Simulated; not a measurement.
# O8Al4Ca2, r2SCAN: a self-consistent calculation at fixed positions

Program: an electronic-structure code (development build), plane waves with its own PAW datasets. The cell is strained, with displaced atoms. It was generated, and needn't be a real material.

## Input

Lengths are in Å, energies in eV and positions fractional. Keys for the starting density, mixing and convergence are left out.

```yaml
crystal:
  lattice:
    - [5.66843, -0.066795, -0.020715]
    - [-0.045236, 3.802893, 0.029801]
    - [-1.443757, 0.071498, 7.154786]
  atoms:
    - { symbol: O, position: [0.607757, 0.207019, 0.028833] }
    - { symbol: O, position: [0.401098, 0.777068, 0.961166] }
    - { symbol: O, position: [0.166994, 0.295072, 0.06877] }
    - { symbol: O, position: [0.899221, 0.733047, 0.962044] }
    - { symbol: Al, position: [0.317852, 0.242914, 0.858118] }
    - { symbol: Al, position: [0.635206, 0.780808, 0.12524] }
    - { symbol: Ca, position: [0.716328, 0.327263, 0.435735] }
    - { symbol: Ca, position: [0.262029, 0.775907, 0.588449] }
    - { symbol: O, position: [0.523736, 0.296515, 0.673947] }
    - { symbol: O, position: [0.457882, 0.74534, 0.301551] }
    - { symbol: O, position: [0.027035, 0.322702, 0.708744] }
    - { symbol: O, position: [0.963849, 0.717726, 0.310325] }
    - { symbol: Al, position: [0.839785, 0.210212, 0.892792] }
    - { symbol: Al, position: [0.195717, 0.739012, 0.123646] }
kpoints:
  mp_grid: { grid: [3, 5, 3], shift: [0.0, 0.5, 0.0] }
magnetization:
  spin_polarized: false
scf:
  occupations: { method: fermi_dirac }
  lower_state_search: "off"
hamiltonian:
  pseudopotentials: { kind: paw }
  xc: r2scan
basis:
  ecutwfc: 500
```

## Result

- Free energy: -10373.0599 eV per cell, -740.9328 eV per atom (its zero depends on the PAW datasets)
- Energy extrapolated to zero smearing: -10373.0599 eV per cell
- Valence electrons: 80
- k-points at the start of the run: 23
- Spin: not polarised

Electrons near each atom are the smooth valence density's integral over a sphere (radii in Å: O 0.95, Al 1.40, Ca 1.40). The spheres may overlap, only waves up to 11 Å⁻¹ are summed, and the values aren't ionic charges.

| Atom | Electrons |
|---|---|
| O 1 | 6.01 |
| O 2 | 6.07 |
| O 3 | 5.93 |
| O 4 | 5.89 |
| Al 5 | 3.83 |
| Al 6 | 4.81 |
| Ca 7 | 8.62 |
| Ca 8 | 8.55 |
| O 9 | 5.76 |
| O 10 | 5.90 |
| O 11 | 5.82 |
| O 12 | 5.70 |
| Al 13 | 3.41 |
| Al 14 | 4.46 |

Long-wave Fourier components of the smooth valence density, as its integral over the cell times exp(-iG·r), in electrons:

| h k l | d, Å | Re | Im |
|---|---|---|---|
| 0 0 1 | 7.149 | 4.87 | 0.21 |
| 1 0 0 | 5.551 | -4.15 | -2.24 |
| 1 0 -1 | 4.886 | -4.64 | -2.21 |
| 1 0 1 | 4.011 | 5.75 | -0.87 |
| 0 1 0 | 3.802 | -6.45 | 1.62 |
| 0 0 2 | 3.574 | 9.28 | -2.17 |
| 0 1 1 | 3.378 | 12.9 | 0.17 |
| 0 1 -1 | 3.335 | -4.82 | 0.51 |
| 1 0 -2 | 3.325 | 7.82 | 1.11 |
| 1 -1 0 | 3.167 | -13.7 | -4.19 |
| 1 1 0 | 3.108 | 6.01 | -0.29 |
| 1 -1 -1 | 3.042 | 7.55 | 6.77 |
| 1 1 -1 | 2.960 | -12.8 | 2.24 |
| 2 0 -1 | 2.783 | 4.15 | 0.33 |

This state isn't known to be the ground state.
